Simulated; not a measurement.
# MoSe2, r2SCAN with spin-orbit coupling: a self-consistent calculation at fixed positions

Program: an electronic-structure code (development build), plane waves with its own PAW datasets. The cell is a known structure type with other elements put in, at an estimated volume. It was generated, and needn't be a real material.

## Input

Lengths are in Å, energies in eV and positions fractional. Keys for the starting density, mixing and convergence are left out.

```yaml
crystal:
  lattice:
    - [1.675899, 2.902741, 0.0]
    - [-1.675899, 2.902741, 0.0]
    - [-1.675899, 0.967577, 6.480849]
  atoms:
    - { symbol: Mo, position: [0.0, 0.0, 0.0], spin: 2, spin_axis: [-0.24778, 0.14306, 0.9582] }
    - { symbol: Se, position: [0.25, 0.5, 0.75] }
    - { symbol: Se, position: [0.417, 0.166, 0.251] }
kpoints:
  mp_grid: { grid: [6, 6, 3], shift: [0.0, 0.5, 0.0] }
magnetization:
  noncollinear: true
  spin_orbit: true
scf:
  occupations: { method: fermi_dirac }
hamiltonian:
  pseudopotentials: { kind: paw_fr }
  xc: r2scan
basis:
  ecutwfc: 500
```

## Result

- Free energy: -15913.7745 eV per cell, -5304.5915 eV per atom (its zero depends on the PAW datasets)
- Energy extrapolated to zero smearing: -15913.7742 eV per cell
- Valence electrons: 46
- k-points at the start of the run: 108
- Spin: spinor wavefunctions, with every site's spin moment under 0.01 μB

Electrons near each atom are the smooth valence density's integral over a sphere (radii in Å: Mo 1.40, Se 1.40). The spheres may overlap, only waves up to 11 Å⁻¹ are summed, and the values aren't ionic charges.

| Atom | Electrons |
|---|---|
| Mo 1 | 12.80 |
| Se 2 | 15.22 |
| Se 3 | 15.21 |

Long-wave Fourier components of the smooth valence density, as its integral over the cell times exp(-iG·r), in electrons:

| h k l | d, Å | Re | Im |
|---|---|---|---|
| 0 0 1 | 6.481 | 12.0 | 0.00 |
| 0 0 2 | 3.240 | -14.5 | 0.14 |
| 0 1 1 | 2.871 | -1.83 | -15.9 |
| 1 0 0 | 2.871 | -1.83 | -15.9 |
| 1 1 0 | 2.871 | -1.83 | 15.9 |
| 0 1 0 | 2.781 | 1.93 | -8.94 |
| 1 0 -1 | 2.781 | 1.93 | -8.94 |
| 1 1 1 | 2.781 | 1.93 | 8.94 |
| 1 1 -1 | 2.492 | 10.9 | -8.30 |
| 0 1 2 | 2.492 | 10.9 | 8.30 |
| 1 0 1 | 2.492 | 10.9 | 8.30 |
| 0 1 -1 | 2.326 | 13.2 | 13.5 |
| 1 0 -2 | 2.326 | 13.2 | 13.5 |
| 1 1 2 | 2.326 | 13.2 | -13.5 |

This state isn't known to be the ground state.
